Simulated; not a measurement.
# Pd4Sb4Te4, a composed functional: a self-consistent calculation at fixed positions

Program: an electronic-structure code (development build), plane waves with its own PAW datasets. The cell is a slab in vacuum. It was generated, and needn't be a real material.

## Input

Lengths are in Å, energies in eV and positions fractional. Keys for the starting density, mixing and convergence are left out.

```yaml
crystal:
  lattice:
    - [6.557179, 0.0, 0.0]
    - [-0.019404, 6.583615, 0.0]
    - [0.0, 0.0, 15.85546]
  atoms:
    - { symbol: Pd, position: [0.962817, 0.02497, 0.182074] }
    - { symbol: Pd, position: [0.481151, 0.556484, 0.185071] }
    - { symbol: Pd, position: [0.999256, 0.489044, 0.388809] }
    - { symbol: Pd, position: [0.533306, 0.960523, 0.400351] }
    - { symbol: Sb, position: [0.682775, 0.680477, 0.034102] }
    - { symbol: Sb, position: [0.120311, 0.855744, 0.344872] }
    - { symbol: Sb, position: [0.315918, 0.152101, 0.104633] }
    - { symbol: Sb, position: [0.892677, 0.412623, 0.247116] }
    - { symbol: Te, position: [0.338236, 0.357544, 0.347599] }
    - { symbol: Te, position: [0.804676, 0.155267, 0.047374] }
    - { symbol: Te, position: [0.60984, 0.871976, 0.246269] }
    - { symbol: Te, position: [0.125427, 0.625401, 0.131647] }
kpoints:
  mp_grid: { grid: [3, 3, 1], shift: [0.0, 0.5, 0.0] }
magnetization:
  spin_polarized: false
scf:
  occupations: { method: fermi_dirac }
  lower_state_search: "off"
hamiltonian:
  pseudopotentials: { kind: paw }
  xc:
    exchange: { pbe: { weight: 1.0, kappa: 0.779, mu: 0.1498 } }
    correlation: lda
basis:
  ecutwfc: 420
```

## Result

- Free energy: -81703.6024 eV per cell, -6808.6335 eV per atom (its zero depends on the PAW datasets)
- Energy extrapolated to zero smearing: -81703.4670 eV per cell
- Valence electrons: 196
- k-points at the start of the run: 5
- Spin: not polarised

Electrons near each atom are the smooth valence density's integral over a sphere (radii in Å: Pd 1.40, Sb 1.40, Te 1.40). The spheres may overlap, only waves up to 11 Å⁻¹ are summed, and the values aren't ionic charges.

| Atom | Electrons |
|---|---|
| Pd 1 | 17.37 |
| Pd 2 | 17.41 |
| Pd 3 | 17.43 |
| Pd 4 | 17.10 |
| Sb 5 | 12.87 |
| Sb 6 | 12.94 |
| Sb 7 | 12.90 |
| Sb 8 | 13.16 |
| Te 9 | 14.07 |
| Te 10 | 14.06 |
| Te 11 | 14.19 |
| Te 12 | 14.13 |

Long-wave Fourier components of the smooth valence density, as the integral over the cell of the density times exp(-iG·r), in electrons:

| h k l | d, Å | Re | Im |
|---|---|---|---|
| 0 0 1 | 15.855 | 21.3 | -137 |
| 0 0 2 | 7.928 | -25.9 | -8.68 |
| 0 1 0 | 6.584 | -1.71 | 8.07 |
| 1 0 0 | 6.557 | 5.53 | 4.64 |
| 0 1 1 | 6.080 | 9.28 | 2.05 |
| 0 1 -1 | 6.080 | -4.94 | -5.77 |
| 1 0 1 | 6.059 | -3.27 | 11.9 |
| 1 0 -1 | 6.059 | 5.78 | 24.1 |
| 0 0 3 | 5.285 | 9.08 | -36.1 |
| 0 1 2 | 5.065 | 5.60 | -8.58 |
| 0 1 -2 | 5.065 | 8.55 | -4.17 |
| 1 0 2 | 5.053 | 3.92 | 6.74 |
| 1 0 -2 | 5.053 | -13.3 | 11.2 |
| 1 -1 0 | 4.653 | -4.38 | 20.7 |

This state isn't known to be the ground state.
